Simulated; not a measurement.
# Pr2Cu2Ga6, PBE: a self-consistent calculation at fixed positions

Program: an electronic-structure code (development build), plane waves with its own PAW datasets. The cell is strained, with displaced atoms. It was generated, and needn't be a real material.

## Input

Lengths are in Å, energies in eV and positions fractional. Keys for the starting density, mixing and convergence are left out.

```yaml
crystal:
  lattice:
    - [-2.071801, 2.048735, 5.11506]
    - [4.132526, 0.009486, -0.008252]
    - [0.018971, 8.255233, -0.016582]
  atoms:
    - { symbol: Pr, position: [0.298024, 0.141256, 0.926419] }
    - { symbol: Pr, position: [0.281485, 0.135724, 0.42559] }
    - { symbol: Cu, position: [0.03609, 0.52449, 0.229303] }
    - { symbol: Cu, position: [0.034517, 0.524719, 0.73827] }
    - { symbol: Ga, position: [0.796916, 0.412091, 0.555155] }
    - { symbol: Ga, position: [0.804231, 0.407553, 0.064959] }
    - { symbol: Ga, position: [0.794149, 0.901513, 0.29624] }
    - { symbol: Ga, position: [0.796707, 0.913398, 0.79928] }
    - { symbol: Ga, position: [0.494556, 0.756914, 0.626429] }
    - { symbol: Ga, position: [0.491212, 0.741365, 0.131749] }
kpoints:
  mp_grid: { grid: [4, 5, 3], shift: [0.0, 0.0, 0.5] }
magnetization:
  spin_polarized: false
scf:
  occupations: { method: cold, width: 0.0127 }
  lower_state_search: "off"
hamiltonian:
  pseudopotentials: { kind: paw }
  xc: pbe
basis:
  ecutwfc: 420
```

## Result

- Free energy: -49820.5070 eV per cell, -4982.0507 eV per atom (its zero depends on the PAW datasets)
- Energy extrapolated to zero smearing: -49820.5066 eV per cell
- Valence electrons: 142
- k-points at the start of the run: 31
- Spin: not polarised

Electrons near each atom are the smooth valence density's integral over a sphere (radii in Å: Pr 1.40, Cu 1.40, Ga 1.40). The spheres may overlap, only waves up to 11 Å⁻¹ are summed, and the values aren't ionic charges.

| Atom | Electrons |
|---|---|
| Pr 1 | 10.51 |
| Pr 2 | 10.50 |
| Cu 3 | 19.02 |
| Cu 4 | 18.89 |
| Ga 5 | 12.29 |
| Ga 6 | 12.37 |
| Ga 7 | 12.31 |
| Ga 8 | 12.28 |
| Ga 9 | 12.38 |
| Ga 10 | 12.39 |

Long-wave Fourier components of the smooth valence density, as its integral over the cell times exp(-iG·r), in electrons:

| h k l | d, Å | Re | Im |
|---|---|---|---|
| 0 0 1 | 7.666 | 0.70 | -0.99 |
| 1 0 1 | 5.247 | 1.02 | -0.66 |
| 1 0 0 | 5.115 | 19.8 | 16.1 |
| 1 -1 0 | 3.837 | -24.3 | 10.7 |
| 0 0 2 | 3.833 | -25.5 | -17.4 |
| 0 1 0 | 3.826 | -22.3 | 14.2 |
| 1 0 2 | 3.822 | -20.4 | 6.27 |
| 1 0 -1 | 3.672 | 0.71 | -0.20 |
| 0 1 1 | 3.639 | -0.63 | 0.84 |
| 1 -1 1 | 3.631 | -0.94 | -0.12 |
| 1 -1 -1 | 3.261 | -0.84 | 1.11 |
| 0 1 -1 | 3.242 | -1.48 | -1.66 |
| 0 1 2 | 2.927 | 21.6 | 4.95 |
| 1 -1 2 | 2.914 | 21.1 | 2.84 |

This state isn't known to be the ground state.
